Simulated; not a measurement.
# YbGe2Rh2, PBE: a self-consistent calculation at fixed positions

Program: an electronic-structure code (development build), plane waves with its own PAW datasets. The cell is a known structure type with other elements put in, then strained and with its atoms displaced. It was generated, and needn't be a real material.

## Input

Lengths are in Å, energies in eV and positions fractional. Keys for the starting density, mixing and convergence are left out.

```yaml
crystal:
  lattice:
    - [0.159773, 4.255027, -0.02578]
    - [4.431029, 0.159773, -0.01131]
    - [2.308602, 2.237491, -5.145597]
  atoms:
    - { symbol: Yb, position: [0.955178, 0.007464, 0.00679] }
    - { symbol: Ge, position: [0.384361, 0.412411, 0.249216] }
    - { symbol: Ge, position: [0.65206, 0.606121, 0.747825] }
    - { symbol: Rh, position: [0.793379, 0.224891, 0.4944] }
    - { symbol: Rh, position: [0.228002, 0.75144, 0.511668] }
kpoints:
  mp_grid: { grid: [5, 5, 4], shift: [0.0, 0.0, 0.5] }
magnetization:
  spin_polarized: false
scf:
  occupations: { method: fermi_dirac }
  lower_state_search: "off"
hamiltonian:
  pseudopotentials: { kind: paw }
  xc: pbe
basis:
  ecutwfc: 420
```

## Result

- Free energy: -35194.0495 eV per cell, -7038.8099 eV per atom (its zero depends on the PAW datasets)
- Energy extrapolated to zero smearing: -35193.9595 eV per cell
- Valence electrons: 86
- k-points at the start of the run: 50
- Spin: not polarised

Electrons near each atom are the smooth valence density's integral over a sphere (radii in Å: Yb 1.40, Ge 1.40, Rh 1.40). The spheres may overlap, only waves up to 11 Å⁻¹ are summed, and the values aren't ionic charges.

| Atom | Electrons |
|---|---|
| Yb 1 | 21.95 |
| Ge 2 | 13.21 |
| Ge 3 | 13.28 |
| Rh 4 | 16.33 |
| Rh 5 | 16.35 |

Long-wave Fourier components of the smooth valence density, as its integral over the cell times exp(-iG·r), in electrons:

| h k l | d, Å | Re | Im |
|---|---|---|---|
| 0 0 1 | 5.127 | -8.34 | -0.33 |
| 0 1 1 | 4.067 | 2.65 | -1.30 |
| 0 1 0 | 4.054 | 2.84 | 0.32 |
| 1 0 1 | 3.939 | -1.94 | 6.53 |
| 1 0 0 | 3.907 | 8.67 | 6.55 |
| 1 1 1 | 3.182 | 13.8 | 0.28 |
| 1 -1 0 | 2.956 | 13.9 | 7.09 |
| 1 1 2 | 2.718 | 32.5 | 2.09 |
| 0 1 2 | 2.710 | 34.0 | -2.49 |
| 0 1 -1 | 2.698 | 25.2 | -0.82 |
| 1 1 0 | 2.689 | 36.3 | 3.35 |
| 1 0 2 | 2.678 | 28.9 | 1.63 |
| 1 0 -1 | 2.647 | 22.7 | 3.43 |
| 1 -1 1 | 2.567 | 35.9 | 1.11 |

This state isn't known to be the ground state.
